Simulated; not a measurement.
# Nb2P2S2, a composed functional: a self-consistent calculation at fixed positions

Program: an electronic-structure code (development build), plane waves with its own PAW datasets. The cell matches entry 4343765 of the Crystallography Open Database, at 1.013 times its volume per atom.

## Input

Lengths are in Å, energies in eV and positions fractional. Keys for the starting density, mixing and convergence are left out.

```yaml
crystal:
  lattice:
    - [-1.72633535, 5.96534728, 2.3725813]
    - [1.72633535, -5.96534728, 2.3725813]
    - [1.72633535, 5.96534728, -2.3725813]
  atoms:
    - { symbol: Nb, position: [0.6232, 0.5, 0.1232] }
    - { symbol: Nb, position: [0.3768, 0.5, 0.8768] }
    - { symbol: P, position: [0.235, 0.735, 0.5] }
    - { symbol: P, position: [0.765, 0.265, 0.5] }
    - { symbol: S, position: [0.212, 0.0, 0.212] }
    - { symbol: S, position: [0.788, 0.0, 0.788] }
kpoints:
  mp_grid: { grid: [4, 6, 5], shift: [0.0, 0.0, 0.5] }
magnetization:
  spin_polarized: false
scf:
  occupations: { method: fermi_dirac }
  lower_state_search: "off"
hamiltonian:
  pseudopotentials: { kind: paw }
  xc: { exchange: { rpbe: 0.44, slater: 0.56 }, correlation: pbesol }
basis:
  ecutwfc: 420
```

## Result

- Free energy: -12183.9357 eV per cell, -2030.6560 eV per atom (its zero depends on the PAW datasets)
- Energy extrapolated to zero smearing: -12183.8824 eV per cell
- Valence electrons: 48
- k-points at the start of the run: 62
- Spin: not polarised

Electrons near each atom are the smooth valence density's integral over a sphere (radii in Å: Nb 1.40, P 1.39, S 1.32). The spheres may overlap, only waves up to 11 Å⁻¹ are summed, and the values aren't ionic charges.

| Atom | Electrons |
|---|---|
| Nb 1 | 11.44 |
| Nb 2 | 11.44 |
| P 3 | 4.88 |
| P 4 | 4.88 |
| S 5 | 5.40 |
| S 6 | 5.40 |

Long-wave Fourier components of the smooth valence density, as its integral over the cell times exp(-iG·r), in electrons:

| h k l | d, Å | Re | Im |
|---|---|---|---|
| 1 -1 1 | 5.965 | -0.44 | 0.00 |
| 0 1 -1 | 4.409 | -10.9 | 0.00 |
| 1 0 0 | 4.409 | -10.9 | 0.00 |
| 0 0 1 | 3.317 | 7.89 | 0.00 |
| 1 -1 0 | 3.317 | 7.89 | 0.00 |
| 1 -2 2 | 3.048 | 6.04 | 0.00 |
| 2 -1 1 | 3.048 | 6.04 | 0.00 |
| 2 -2 2 | 2.983 | -6.88 | 0.00 |
| 0 1 0 | 2.792 | -8.12 | 0.00 |
| 1 0 -1 | 2.792 | -8.12 | 0.00 |
| 1 -1 2 | 2.607 | -12.6 | 0.00 |
| 2 -2 1 | 2.607 | -12.6 | 0.00 |
| 0 1 -2 | 2.529 | -3.67 | 0.00 |
| 1 0 1 | 2.529 | -3.67 | 0.00 |

This state isn't known to be the ground state.
